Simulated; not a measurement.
# TmSb, r2SCAN: a self-consistent calculation at fixed positions

Program: an electronic-structure code (development build), plane waves with its own PAW datasets. The cell is a known structure type with other elements put in, at an estimated volume. It was generated, and needn't be a real material.

## Input

Lengths are in Å, energies in eV and positions fractional. Keys for the starting density, mixing and convergence are left out.

```yaml
crystal:
  lattice:
    - [0.0, 3.11314513, 3.11314513]
    - [3.11314513, 0.0, 3.11314513]
    - [3.11314513, 3.11314513, 0.0]
  symmetry: { detect: false, time_reversal: true }
  atoms:
    - { symbol: Tm, position: [0.0, 0.0, 0.0], spin: 2.0 }
    - { symbol: Sb, position: [0.5, 0.5, 0.5] }
kpoints:
  mp_grid: { grid: [5, 5, 5], shift: [0.0, 0.0, 0.0] }
magnetization:
  spin_polarized: true
scf:
  occupations: { method: fermi_dirac }
hamiltonian:
  pseudopotentials: { kind: paw }
  xc: r2scan
basis:
  ecutwfc: 500
```

## Result

- Free energy: -19424.4529 eV per cell, -9712.2265 eV per atom (its zero depends on the PAW datasets)
- Energy extrapolated to zero smearing: -19424.4134 eV per cell
- Valence electrons: 38
- k-points at the start of the run: 63
- Spin: collinear
- Total spin moment of the cell: about 1.7 μB

Electrons near each atom are the smooth valence density's integral over a sphere (radii in Å: Tm 1.40, Sb 1.40). The spheres may overlap, only waves up to 11 Å⁻¹ are summed, and the values aren't ionic charges. The spin moments are the program's own, from other spheres that don't overlap.

| Atom | Electrons | Spin moment, μB |
|---|---|---|
| Tm 1 | 20.69 | 1.69 |
| Sb 2 | 13.33 | -0.01 |

Long-wave Fourier components of the smooth valence density, as its integral over the cell times exp(-iG·r), in electrons:

| h k l | d, Å | Re | Im |
|---|---|---|---|
| 0 0 1 | 3.595 | 6.88 | 0.00 |
| 0 1 0 | 3.595 | 6.88 | 0.00 |
| 1 0 0 | 3.595 | 6.88 | 0.00 |
| 1 1 1 | 3.595 | 6.88 | 0.00 |
| 0 1 1 | 3.113 | 25.1 | 0.00 |
| 1 0 1 | 3.113 | 25.1 | 0.00 |
| 1 1 0 | 3.113 | 25.1 | 0.00 |
| 0 1 -1 | 2.201 | 19.1 | 0.00 |
| 1 0 -1 | 2.201 | 19.1 | 0.00 |
| 1 1 2 | 2.201 | 19.1 | 0.00 |
| 1 2 1 | 2.201 | 19.1 | 0.00 |
| 1 -1 0 | 2.201 | 19.1 | 0.00 |
| 2 1 1 | 2.201 | 19.1 | 0.00 |
| 1 1 -1 | 1.877 | 5.54 | 0.00 |

This state isn't known to be the ground state. An open f shell has many self-consistent states, and a run often ends in a higher one.
